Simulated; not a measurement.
# MgLi2Ge2, a composed functional: a self-consistent calculation at fixed positions

Program: an electronic-structure code (development build), plane waves with its own PAW datasets. The cell is a known structure type with other elements put in, at an estimated volume. It was generated, and needn't be a real material.

## Input

Lengths are in Å, energies in eV and positions fractional. Keys for the starting density, mixing and convergence are left out.

```yaml
crystal:
  lattice:
    - [0.0, 4.01679, 0.0]
    - [4.01679, 0.0, 0.0]
    - [2.008395, 2.008395, -4.724755]
  atoms:
    - { symbol: Mg, position: [0.0, 0.0, 0.0] }
    - { symbol: Li, position: [0.75, 0.25, 0.5] }
    - { symbol: Li, position: [0.25, 0.75, 0.5] }
    - { symbol: Ge, position: [0.375, 0.375, 0.25] }
    - { symbol: Ge, position: [0.625, 0.625, 0.75] }
kpoints:
  mp_grid: { grid: [5, 5, 4], shift: [0.0, 0.0, 0.0] }
magnetization:
  spin_polarized: false
scf:
  occupations: { method: fermi_dirac }
  lower_state_search: "off"
hamiltonian:
  pseudopotentials: { kind: paw }
  xc: { exchange: { pbe: 0.22, rpw86: 0.78 }, correlation: lyp }
basis:
  ecutwfc: 420
```

## Result

- Free energy: -10982.3353 eV per cell, -2196.4671 eV per atom (its zero depends on the PAW datasets)
- Energy extrapolated to zero smearing: -10982.3037 eV per cell
- Valence electrons: 44
- k-points at the start of the run: 33
- Spin: not polarised

Electrons near each atom are the smooth valence density's integral over a sphere (radii in Å: Mg 1.40, Li 1.40, Ge 1.40). The spheres may overlap, only waves up to 11 Å⁻¹ are summed, and the values aren't ionic charges.

| Atom | Electrons |
|---|---|
| Mg 1 | 8.81 |
| Li 2 | 3.36 |
| Li 3 | 3.36 |
| Ge 4 | 13.13 |
| Ge 5 | 13.13 |

Long-wave Fourier components of the smooth valence density, as its integral over the cell times exp(-iG·r), in electrons:

| h k l | d, Å | Re | Im |
|---|---|---|---|
| 0 0 1 | 4.725 | 3.52 | 0.00 |
| 0 1 0 | 3.697 | -7.65 | 0.00 |
| 0 1 1 | 3.697 | -7.64 | 0.00 |
| 1 0 0 | 3.697 | -7.65 | 0.00 |
| 1 0 1 | 3.697 | -7.64 | 0.00 |
| 1 1 1 | 2.840 | 22.0 | 0.00 |
| 1 -1 0 | 2.840 | 22.0 | 0.00 |
| 0 1 2 | 2.479 | 18.6 | 0.00 |
| 0 1 -1 | 2.479 | 18.6 | 0.00 |
| 1 0 2 | 2.479 | 18.6 | 0.00 |
| 1 0 -1 | 2.479 | 18.6 | 0.00 |
| 1 1 0 | 2.434 | 9.73 | 0.00 |
| 1 1 2 | 2.434 | 9.72 | 0.00 |
| 1 -1 1 | 2.434 | 9.72 | 0.00 |

This state isn't known to be the ground state.
